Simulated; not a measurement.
# Pr4Ge8Ni4, PBE: a self-consistent calculation at fixed positions

Program: an electronic-structure code (development build), plane waves with its own PAW datasets. The cell is a slab in vacuum. It was generated, and needn't be a real material.

## Input

Lengths are in Å, energies in eV and positions fractional. Keys for the starting density, mixing and convergence are left out.

```yaml
crystal:
  lattice:
    - [9.032871, 0.0, 0.0]
    - [-4.517026, 10.261211, 0.0]
    - [0.0, 0.0, 15.268925]
  atoms:
    - { symbol: Pr, position: [0.716239, 0.44386, 0.024561] }
    - { symbol: Pr, position: [0.309617, 0.675918, 0.075729] }
    - { symbol: Pr, position: [0.379151, 0.1905, 0.152702] }
    - { symbol: Pr, position: [0.815422, 0.169732, 0.157942] }
    - { symbol: Ge, position: [0.993087, 0.966421, 0.098313] }
    - { symbol: Ge, position: [0.204097, 0.401091, 0.192528] }
    - { symbol: Ge, position: [0.700754, 0.41192, 0.209046] }
    - { symbol: Ge, position: [0.508544, 0.948353, 0.087682] }
    - { symbol: Ge, position: [0.50213, 0.676399, 0.215419] }
    - { symbol: Ge, position: [0.071761, 0.409216, 0.039585] }
    - { symbol: Ge, position: [0.686646, 0.68197, 0.053796] }
    - { symbol: Ge, position: [0.977178, 0.6888, 0.063197] }
    - { symbol: Ni, position: [0.646021, 0.832899, 0.128928] }
    - { symbol: Ni, position: [0.214453, 0.839325, 0.138163] }
    - { symbol: Ni, position: [0.529987, 0.502931, 0.165204] }
    - { symbol: Ni, position: [0.02884, 0.501962, 0.159827] }
kpoints:
  mp_grid: { grid: [2, 2, 1], shift: [0.0, 0.0, 0.0] }
magnetization:
  spin_polarized: false
scf:
  occupations: { method: fermi_dirac }
  lower_state_search: "off"
hamiltonian:
  pseudopotentials: { kind: paw }
  xc: pbe
basis:
  ecutwfc: 420
```

## Result

- Free energy: -85448.3929 eV per cell, -5340.5246 eV per atom (its zero depends on the PAW datasets)
- Energy extrapolated to zero smearing: -85447.2912 eV per cell
- Valence electrons: 236
- k-points at the start of the run: 4
- Spin: not polarised

Electrons near each atom are the smooth valence density's integral over a sphere (radii in Å: Pr 1.40, Ge 1.40, Ni 1.38). The spheres may overlap, only waves up to 11 Å⁻¹ are summed, and the values aren't ionic charges.

| Atom | Electrons |
|---|---|
| Pr 1 | 10.47 |
| Pr 2 | 10.59 |
| Pr 3 | 10.33 |
| Pr 4 | 10.30 |
| Ge 5 | 12.49 |
| Ge 6 | 12.80 |
| Ge 7 | 12.88 |
| Ge 8 | 12.98 |
| Ge 9 | 13.11 |
| Ge 10 | 12.93 |
| Ge 11 | 13.02 |
| Ge 12 | 12.87 |
| Ni 13 | 17.95 |
| Ni 14 | 17.43 |
| Ni 15 | 17.74 |
| Ni 16 | 17.60 |

Long-wave Fourier components of the smooth valence density, as the integral over the cell of the density times exp(-iG·r), in electrons:

| h k l | d, Å | Re | Im |
|---|---|---|---|
| 0 0 1 | 15.269 | 153 | -153 |
| 0 1 0 | 10.261 | -47.9 | 37.6 |
| 0 1 1 | 8.517 | -4.99 | 65.1 |
| 0 1 -1 | 8.517 | -41.1 | 1.77 |
| 1 -1 0 | 8.268 | -6.35 | 11.7 |
| 1 0 0 | 8.267 | -10.3 | 9.77 |
| 0 0 2 | 7.635 | -2.35 | -166 |
| 1 -1 1 | 7.270 | 4.36 | 4.22 |
| 1 -1 -1 | 7.270 | -20.7 | 2.74 |
| 1 0 1 | 7.270 | 4.43 | 24.8 |
| 1 0 -1 | 7.270 | 2.34 | -7.63 |
| 0 1 2 | 6.125 | 46.2 | 35.6 |
| 0 1 -2 | 6.125 | -19.7 | 4.98 |
| 1 -1 2 | 5.609 | 1.74 | -3.62 |

This state isn't known to be the ground state. Spin polarisation was switched off, and a magnetic state may lie much lower.
